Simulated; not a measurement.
# SnK2Cl6, PBE: a self-consistent calculation at fixed positions

Program: an electronic-structure code (development build), plane waves with its own PAW datasets. The cell is a slab in vacuum. It was generated, and needn't be a real material.

## Input

Lengths are in Å, energies in eV and positions fractional. Keys for the starting density, mixing and convergence are left out.

```yaml
crystal:
  lattice:
    - [7.100974, 0.0, 0.0]
    - [-3.560367, 6.156678, 0.0]
    - [0.0, 0.0, 15.278902]
  atoms:
    - { symbol: Sn, position: [0.822219, 0.164091, 0.17863] }
    - { symbol: K, position: [0.470138, 0.491103, 0.288471] }
    - { symbol: K, position: [0.148748, 0.811608, 0.088975] }
    - { symbol: Cl, position: [0.151588, 0.314007, 0.091726] }
    - { symbol: Cl, position: [0.016166, 0.47778, 0.292024] }
    - { symbol: Cl, position: [0.520207, 0.010975, 0.284572] }
    - { symbol: Cl, position: [0.63631, 0.802701, 0.107178] }
    - { symbol: Cl, position: [0.007141, 0.019999, 0.287995] }
    - { symbol: Cl, position: [0.669568, 0.314307, 0.095166] }
kpoints:
  mp_grid: { grid: [3, 3, 1], shift: [0.5, 0.0, 0.0] }
magnetization:
  spin_polarized: false
scf:
  occupations: { method: fermi_dirac }
  lower_state_search: "off"
hamiltonian:
  pseudopotentials: { kind: paw }
  xc: pbe
basis:
  ecutwfc: 420
```

## Result

- Free energy: -15588.9645 eV per cell, -1732.1072 eV per atom (its zero depends on the PAW datasets)
- Energy extrapolated to zero smearing: -15588.9645 eV per cell
- Valence electrons: 74
- k-points at the start of the run: 5
- Spin: not polarised

Electrons near each atom are the smooth valence density's integral over a sphere (radii in Å: Sn 1.40, K 1.40, Cl 1.28). The spheres may overlap, only waves up to 11 Å⁻¹ are summed, and the values aren't ionic charges.

| Atom | Electrons |
|---|---|
| Sn 1 | 12.28 |
| K 2 | 7.78 |
| K 3 | 7.76 |
| Cl 4 | 6.22 |
| Cl 5 | 6.18 |
| Cl 6 | 6.20 |
| Cl 7 | 6.21 |
| Cl 8 | 6.17 |
| Cl 9 | 6.29 |

Long-wave Fourier components of the smooth valence density, as its integral over the cell times exp(-iG·r), in electrons:

| h k l | d, Å | Re | Im |
|---|---|---|---|
| 0 0 1 | 15.279 | 22.9 | -57.1 |
| 0 0 2 | 7.639 | -22.1 | -22.2 |
| 0 1 0 | 6.157 | 4.79 | -11.1 |
| 1 -1 0 | 6.156 | -6.32 | 12.5 |
| 1 0 0 | 6.147 | 5.09 | 8.04 |
| 0 1 1 | 5.710 | -6.99 | -6.87 |
| 0 1 -1 | 5.710 | 13.2 | 1.56 |
| 1 -1 1 | 5.710 | 7.48 | 7.33 |
| 1 -1 -1 | 5.710 | -16.0 | -2.16 |
| 1 0 1 | 5.703 | 11.0 | 0.09 |
| 1 0 -1 | 5.703 | -4.50 | 7.16 |
| 0 0 3 | 5.093 | -0.32 | -2.47 |
| 0 1 2 | 4.794 | -7.16 | 2.13 |
| 0 1 -2 | 4.794 | 2.00 | 13.1 |

This state isn't known to be the ground state.
